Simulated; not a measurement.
# FeO2H2, HSE06: a self-consistent calculation at fixed positions

Program: an electronic-structure code (development build), plane waves with its own PAW datasets. The cell is a known structure type with other elements put in, then strained and with its atoms displaced. It was generated, and needn't be a real material.

## Input

Lengths are in Å, energies in eV and positions fractional. Keys for the starting density, mixing and convergence are left out.

```yaml
crystal:
  lattice:
    - [1.589689, 2.720922, 0.086147]
    - [-1.618003, 2.737269, -0.005297]
    - [0.126052, 0.064344, 4.316785]
  atoms:
    - { symbol: Fe, position: [0.005967, 0.996701, 0.990549], spin: 4.0 }
    - { symbol: O, position: [0.356796, 0.316141, 0.219537], spin: 0.0 }
    - { symbol: O, position: [0.662006, 0.6566, 0.779897], spin: 0.0 }
    - { symbol: H, position: [0.336159, 0.341403, 0.438707], spin: 0.0 }
    - { symbol: H, position: [0.650449, 0.676563, 0.559958], spin: 0.0 }
kpoints:
  mp_grid: { grid: [7, 6, 4], shift: [0, 0, 0] }
magnetization:
  spin_polarized: true
scf:
  occupations: { method: fermi_dirac }
hamiltonian:
  pseudopotentials: { kind: paw }
  xc: hse06
basis:
  ecutwfc: 420
```

## Result

- Free energy: -5646.1665 eV per cell, -1129.2333 eV per atom (its zero depends on the PAW datasets)
- Energy extrapolated to zero smearing: -5646.1665 eV per cell
- Valence electrons: 30
- k-points at the start of the run: 86
- Spin: collinear
- Total spin moment of the cell: about 4.0 μB

Electrons near each atom are the smooth valence density's integral over a sphere (radii in Å: Fe 1.40, O 0.95, H 0.66). The spheres may overlap, only waves up to 11 Å⁻¹ are summed, and the values aren't ionic charges. The spin moments are the program's own, from other spheres that don't overlap.

| Atom | Electrons | Spin moment, μB |
|---|---|---|
| Fe 1 | 15.78 | 3.40 |
| O 2 | 5.97 | 0.05 |
| O 3 | 5.98 | 0.05 |
| H 4 | 1.12 | 0.00 |
| H 5 | 1.10 | 0.00 |

Long-wave Fourier components of the smooth valence density, as its integral over the cell times exp(-iG·r), in electrons:

| h k l | d, Å | Re | Im |
|---|---|---|---|
| 0 0 1 | 4.310 | 13.9 | 0.77 |
| 0 1 0 | 2.777 | 6.34 | -0.10 |
| 1 0 0 | 2.749 | 5.47 | -0.14 |
| 1 1 0 | 2.728 | 6.65 | -0.27 |
| 1 0 1 | 2.389 | 3.08 | 0.62 |
| 0 1 -1 | 2.372 | 16.2 | 0.08 |
| 1 1 1 | 2.337 | 16.2 | 0.58 |
| 0 1 1 | 2.298 | 2.70 | 0.17 |
| 1 1 -1 | 2.274 | 2.56 | -0.90 |
| 1 0 -1 | 2.252 | 15.0 | -1.20 |
| 0 0 2 | 2.155 | 2.99 | 1.04 |
| 1 0 2 | 1.752 | 8.62 | 0.53 |
| 0 1 -2 | 1.732 | 10.4 | -0.37 |
| 1 1 2 | 1.716 | 10.1 | 0.84 |

This state isn't known to be the ground state. A hybrid can settle in a wrong state on a partly filled d or f shell, so these values are doubtful.
